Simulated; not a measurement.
# C2Sr8Cd2, r2SCAN: a self-consistent calculation at fixed positions

Program: an electronic-structure code (development build), plane waves with its own PAW datasets. The cell is a known structure type with other elements put in, at an estimated volume. It was generated, and needn't be a real material.

## Input

Lengths are in Å, energies in eV and positions fractional. Keys for the starting density, mixing and convergence are left out.

```yaml
crystal:
  lattice:
    - [6.472448, 0.0, 0.0]
    - [-0.167447, 6.569735, 0.0]
    - [0.0, 0.0, 7.573784]
  atoms:
    - { symbol: C, position: [0.0, 0.25, 0.1784] }
    - { symbol: C, position: [0.0, 0.75, 0.8216] }
    - { symbol: Sr, position: [0.2037, 0.4474, 0.9033] }
    - { symbol: Sr, position: [0.7963, 0.0526, 0.9033] }
    - { symbol: Sr, position: [0.7963, 0.5526, 0.0967] }
    - { symbol: Sr, position: [0.2037, 0.9474, 0.0967] }
    - { symbol: Sr, position: [0.2429, 0.3874, 0.3719] }
    - { symbol: Sr, position: [0.7571, 0.1126, 0.3719] }
    - { symbol: Sr, position: [0.7571, 0.6126, 0.6281] }
    - { symbol: Sr, position: [0.2429, 0.8874, 0.6281] }
    - { symbol: Cd, position: [0.5, 0.75, 0.3018] }
    - { symbol: Cd, position: [0.5, 0.25, 0.6982] }
kpoints:
  mp_grid: { grid: [3, 3, 3], shift: [0.5, 0.5, 0.0] }
magnetization:
  spin_polarized: false
scf:
  occupations: { method: fermi_dirac, width: 0.0891 }
  lower_state_search: "off"
hamiltonian:
  pseudopotentials: { kind: paw }
  xc: r2scan
basis:
  ecutwfc: 500
```

## Result

- Free energy: -45473.6218 eV per cell, -3789.4685 eV per atom (its zero depends on the PAW datasets)
- Energy extrapolated to zero smearing: -45473.5226 eV per cell
- Valence electrons: 128
- k-points at the start of the run: 10
- Spin: not polarised

Electrons near each atom are the smooth valence density's integral over a sphere (radii in Å: C 1.06, Sr 1.40, Cd 1.40). The spheres may overlap, only waves up to 11 Å⁻¹ are summed, and the values aren't ionic charges.

| Atom | Electrons |
|---|---|
| C 1 | 3.74 |
| C 2 | 3.74 |
| Sr 3 | 8.22 |
| Sr 4 | 8.22 |
| Sr 5 | 8.22 |
| Sr 6 | 8.22 |
| Sr 7 | 8.26 |
| Sr 8 | 8.26 |
| Sr 9 | 8.26 |
| Sr 10 | 8.26 |
| Cd 11 | 19.03 |
| Cd 12 | 19.03 |

Long-wave Fourier components of the smooth valence density, as its integral over the cell times exp(-iG·r), in electrons:

| h k l | d, Å | Re | Im |
|---|---|---|---|
| 0 0 1 | 7.574 | -4.18 | 0.00 |
| 1 0 0 | 6.470 | -18.1 | 0.00 |
| 0 1 1 | 4.963 | 17.9 | 0.00 |
| 0 1 -1 | 4.963 | -17.9 | 0.00 |
| 1 0 1 | 4.920 | 19.9 | 0.00 |
| 1 0 -1 | 4.920 | 19.9 | 0.00 |
| 1 -1 1 | 3.975 | 35.9 | 0.00 |
| 1 -1 -1 | 3.975 | -35.9 | 0.00 |
| 1 1 1 | 3.902 | -34.1 | 0.00 |
| 1 1 -1 | 3.902 | 34.1 | 0.00 |
| 0 0 2 | 3.787 | -21.3 | 0.00 |
| 0 2 0 | 3.285 | -15.0 | 0.00 |
| 0 1 2 | 3.281 | -2.42 | 0.00 |
| 0 1 -2 | 3.281 | 2.42 | 0.00 |

This state isn't known to be the ground state.
